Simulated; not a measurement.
# Na4HgSP, PBE: a self-consistent calculation at fixed positions

Program: an electronic-structure code (development build), plane waves with its own PAW datasets. The cell is a crystal's, with a point defect. It was generated, and needn't be a real material.

## Input

Lengths are in Å, energies in eV and positions fractional. Keys for the starting density, mixing and convergence are left out.

```yaml
crystal:
  lattice:
    - [5.05194, 0.011897, 0.023188]
    - [-2.515667, 4.414163, -0.027623]
    - [0.032406, -2.978087, 8.493653]
  atoms:
    - { symbol: Na, position: [0.206593, 0.39772, 0.596072] }
    - { symbol: Na, position: [0.787517, 0.619907, 0.391068] }
    - { symbol: Hg, position: [0.987008, 0.900797, 0.986918] }
    - { symbol: S, position: [0.101091, 0.162003, 0.293198] }
    - { symbol: P, position: [0.913244, 0.828782, 0.698082] }
    - { symbol: Na, position: [0.435496, 0.776938, 0.169567] }
    - { symbol: Na, position: [0.633836, 0.207059, 0.803729] }
kpoints:
  mp_grid: { grid: [4, 4, 2], shift: [0.5, 0.0, 0.0] }
magnetization:
  spin_polarized: true
scf:
  occupations: { method: fermi_dirac, width: 0.0254 }
hamiltonian:
  pseudopotentials: { kind: paw }
  xc: pbe
total_charge: 2
basis:
  ecutwfc: 420
```

## Result

- Free energy: -21427.8044 eV per cell, -3061.1149 eV per atom (its zero depends on the PAW datasets)
- Energy extrapolated to zero smearing: -21427.8037 eV per cell
- Valence electrons: 65
- k-points at the start of the run: 16
- Spin: collinear
- Total spin moment of the cell: about 1.0 μB

Electrons near each atom are the smooth valence density's integral over a sphere (radii in Å: Na 1.40, Hg 1.40, S 1.32, P 1.39). The spheres may overlap, only waves up to 11 Å⁻¹ are summed, and the values aren't ionic charges. The spin moments are the program's own, from other spheres that don't overlap.

| Atom | Electrons | Spin moment, μB |
|---|---|---|
| Na 1 | 8.23 | 0.01 |
| Na 2 | 8.22 | 0.00 |
| Hg 3 | 18.46 | 0.01 |
| S 4 | 5.10 | 0.04 |
| P 5 | 4.10 | 0.47 |
| Na 6 | 8.13 | 0.00 |
| Na 7 | 8.18 | 0.01 |

Long-wave Fourier components of the smooth valence density, as its integral over the cell times exp(-iG·r), in electrons:

| h k l | d, Å | Re | Im |
|---|---|---|---|
| 0 0 1 | 8.482 | 9.00 | 0.42 |
| 0 1 -1 | 4.360 | 9.80 | 9.00 |
| 1 0 0 | 4.334 | 13.6 | 3.15 |
| 1 -1 0 | 4.305 | 15.5 | -4.65 |
| 0 0 2 | 4.241 | 3.55 | 1.57 |
| 0 1 0 | 4.166 | 7.90 | 8.95 |
| 1 -1 1 | 4.154 | 6.16 | -10.2 |
| 1 0 -1 | 4.149 | 8.69 | 0.22 |
| 0 1 -2 | 3.643 | 0.81 | 7.57 |
| 1 0 1 | 3.623 | 2.67 | 3.77 |
| 1 -1 -1 | 3.587 | -1.71 | -2.57 |
| 1 -1 2 | 3.338 | 34.6 | -4.02 |
| 0 1 1 | 3.325 | 32.4 | 9.85 |
| 1 0 -2 | 3.319 | 34.5 | -6.56 |

This state isn't known to be the ground state.
